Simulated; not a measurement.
# As4F2, B3LYP5: a self-consistent calculation at fixed positions

Program: an electronic-structure code (development build), plane waves with its own PAW datasets. The cell is a known structure type with other elements put in, then strained and with its atoms displaced. It was generated, and needn't be a real material.

## Input

Lengths are in Å, energies in eV and positions fractional. Keys for the starting density, mixing and convergence are left out.

```yaml
crystal:
  lattice:
    - [3.741982, 0.005045, 0.101423]
    - [0.005045, 3.805023, -0.110593]
    - [0.207728, -0.22651, 7.574404]
  atoms:
    - { symbol: As, position: [0.993335, 0.554375, 0.316237] }
    - { symbol: As, position: [0.475147, 0.94104, 0.683674] }
    - { symbol: As, position: [0.959861, 0.010314, 0.005622] }
    - { symbol: As, position: [0.513228, 0.429011, 0.984729] }
    - { symbol: F, position: [0.985859, 0.459315, 0.74847] }
    - { symbol: F, position: [0.479687, 0.005212, 0.27249] }
kpoints:
  mp_grid: { grid: [3, 3, 2], shift: [0, 0, 0] }
magnetization:
  spin_polarized: false
scf:
  occupations: { method: fermi_dirac }
hamiltonian:
  pseudopotentials: { kind: paw }
  xc: b3lyp5
basis:
  ecutwfc: 420
```

## Result

The hybrid ran on the mesh above. Its free energy and density were then corrected to a 5×5×3 mesh, by adding the change that a BLYP run showed between the two meshes.

- Free energy: -21061.0730 eV per cell, -3510.1788 eV per atom (its zero depends on the PAW datasets)
- Valence electrons: 74
- k-points at the start of the run: 10
- Spin: not polarised

Electrons near each atom are the smooth valence density's integral over a sphere (radii in Å: As 1.40, F 0.96). The spheres may overlap, only waves up to 11 Å⁻¹ are summed, and the values aren't ionic charges.

| Atom | Electrons |
|---|---|
| As 1 | 13.38 |
| As 2 | 13.41 |
| As 3 | 13.99 |
| As 4 | 13.99 |
| F 5 | 6.69 |
| F 6 | 6.67 |

Long-wave Fourier components of the smooth valence density, as its integral over the cell times exp(-iG·r), in electrons:

| h k l | d, Å | Re | Im |
|---|---|---|---|
| 0 0 1 | 7.556 | 15.4 | 0.91 |
| 0 1 0 | 3.800 | 1.19 | 0.51 |
| 0 0 2 | 3.778 | -4.47 | 2.89 |
| 1 0 0 | 3.738 | -0.15 | 2.22 |
| 0 1 -1 | 3.478 | -1.09 | -14.1 |
| 1 0 1 | 3.425 | 1.14 | -5.15 |
| 0 1 1 | 3.317 | 1.76 | -2.80 |
| 1 0 -1 | 3.280 | -0.22 | 13.0 |
| 0 1 -2 | 2.762 | 0.20 | 6.10 |
| 1 0 2 | 2.733 | -1.55 | 13.5 |
| 1 1 0 | 2.672 | -9.14 | 0.85 |
| 1 -1 0 | 2.658 | -11.0 | -3.23 |
| 0 1 2 | 2.603 | 2.02 | -20.0 |
| 1 0 -2 | 2.587 | 0.68 | -5.26 |

This state isn't known to be the ground state.
